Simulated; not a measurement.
# Sn2Li2Be2, PBE: a self-consistent calculation at fixed positions

Program: an electronic-structure code (development build), plane waves with its own PAW datasets. The cell is a known structure type with other elements put in, then strained and with its atoms displaced. It was generated, and needn't be a real material.

## Input

Lengths are in Å, energies in eV and positions fractional. Keys for the starting density, mixing and convergence are left out.

```yaml
crystal:
  lattice:
    - [3.928097, -0.008453, 0.013989]
    - [-0.008453, 3.84021, -0.010024]
    - [0.023205, -0.016628, 6.479297]
  atoms:
    - { symbol: Sn, position: [0.004999, 0.476676, 0.774205] }
    - { symbol: Sn, position: [0.488601, 0.010322, 0.222947] }
    - { symbol: Li, position: [0.006076, 0.495619, 0.352145] }
    - { symbol: Li, position: [0.490965, 0.006491, 0.644495] }
    - { symbol: Be, position: [0.008894, 0.991566, 0.997745] }
    - { symbol: Be, position: [0.495545, 0.49073, 0.004269] }
kpoints:
  mp_grid: { grid: [5, 5, 3], shift: [0.0, 0.5, 0.5] }
magnetization:
  spin_polarized: false
scf:
  occupations: { method: fermi_dirac }
  lower_state_search: "off"
hamiltonian:
  pseudopotentials: { kind: paw }
  xc: pbe
basis:
  ecutwfc: 420
```

## Result

- Free energy: -12642.9054 eV per cell, -2107.1509 eV per atom (its zero depends on the PAW datasets)
- Energy extrapolated to zero smearing: -12642.8842 eV per cell
- Valence electrons: 38
- k-points at the start of the run: 38
- Spin: not polarised

Electrons near each atom are the smooth valence density's integral over a sphere (radii in Å: Sn 1.40, Li 1.40, Be 1.31). The spheres may overlap, only waves up to 11 Å⁻¹ are summed, and the values aren't ionic charges.

| Atom | Electrons |
|---|---|
| Sn 1 | 12.50 |
| Sn 2 | 12.52 |
| Li 3 | 2.71 |
| Li 4 | 2.71 |
| Be 5 | 2.02 |
| Be 6 | 2.02 |

Long-wave Fourier components of the smooth valence density, as its integral over the cell times exp(-iG·r), in electrons:

| h k l | d, Å | Re | Im |
|---|---|---|---|
| 0 0 1 | 6.479 | 3.85 | -0.02 |
| 1 0 0 | 3.928 | 0.02 | -1.33 |
| 0 1 0 | 3.840 | 0.09 | -2.24 |
| 1 0 1 | 3.370 | -0.45 | 14.5 |
| 1 0 -1 | 3.348 | 0.20 | -14.6 |
| 0 1 -1 | 3.311 | -0.60 | 14.1 |
| 0 1 1 | 3.296 | 0.87 | -14.5 |
| 0 0 2 | 3.240 | -16.1 | -0.34 |
| 1 -1 0 | 2.752 | -17.5 | 0.18 |
| 1 1 0 | 2.740 | -17.6 | -0.89 |
| 1 -1 1 | 2.541 | -1.45 | 0.05 |
| 1 -1 -1 | 2.525 | 2.38 | -0.04 |
| 1 1 1 | 2.525 | 1.23 | -0.05 |
| 1 1 -1 | 2.522 | -0.33 | -0.14 |

This state isn't known to be the ground state.
